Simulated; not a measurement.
# Ge2Co2, PBE: a self-consistent calculation at fixed positions

Program: an electronic-structure code (development build), plane waves with its own PAW datasets. The cell is a crystal's, with a point defect. It was generated, and needn't be a real material.

## Input

Lengths are in Å, energies in eV and positions fractional. Keys for the starting density, mixing and convergence are left out.

```yaml
crystal:
  lattice:
    - [0.011002, 3.993855, 0.042784]
    - [3.993103, 0.011002, 0.023621]
    - [1.972077, 1.948134, -5.019204]
  atoms:
    - { symbol: Ge, position: [0.396574, 0.380718, 0.26629] }
    - { symbol: Ge, position: [0.660499, 0.664441, 0.723849] }
    - { symbol: Co, position: [0.770606, 0.220281, 0.4859] }
    - { symbol: Co, position: [0.211405, 0.753278, 0.538776] }
kpoints:
  mp_grid: { grid: [5, 5, 4], shift: [0.5, 0.0, 0.0] }
magnetization:
  spin_polarized: false
scf:
  occupations: { method: fermi_dirac }
  lower_state_search: "off"
hamiltonian:
  pseudopotentials: { kind: paw }
  xc: pbe
basis:
  ecutwfc: 420
```

## Result

- Free energy: -18840.6033 eV per cell, -4710.1508 eV per atom (its zero depends on the PAW datasets)
- Energy extrapolated to zero smearing: -18840.5607 eV per cell
- Valence electrons: 62
- k-points at the start of the run: 51
- Spin: not polarised

Electrons near each atom are the smooth valence density's integral over a sphere (radii in Å: Ge 1.40, Co 1.39). The spheres may overlap, only waves up to 11 Å⁻¹ are summed, and the values aren't ionic charges.

| Atom | Electrons |
|---|---|
| Ge 1 | 13.07 |
| Ge 2 | 13.47 |
| Co 3 | 16.96 |
| Co 4 | 16.92 |

Long-wave Fourier components of the smooth valence density, as its integral over the cell times exp(-iG·r), in electrons:

| h k l | d, Å | Re | Im |
|---|---|---|---|
| 0 0 1 | 5.051 | -33.0 | 2.23 |
| 1 0 0 | 3.741 | -9.09 | 2.89 |
| 0 1 0 | 3.728 | -10.4 | 2.15 |
| 0 1 1 | 3.699 | -22.0 | 1.57 |
| 1 0 1 | 3.687 | -14.1 | 2.01 |
| 1 1 1 | 2.831 | -6.41 | -6.94 |
| 1 -1 0 | 2.816 | -4.76 | -0.10 |
| 1 0 -1 | 2.602 | 6.29 | -4.14 |
| 0 1 -1 | 2.589 | 16.3 | -2.38 |
| 0 1 2 | 2.559 | 23.9 | -1.85 |
| 1 0 2 | 2.548 | 11.4 | -1.44 |
| 0 0 2 | 2.526 | 4.64 | -4.38 |
| 1 1 0 | 2.495 | 19.9 | 4.01 |
| 1 -1 -1 | 2.467 | 18.9 | 1.12 |

This state isn't known to be the ground state.
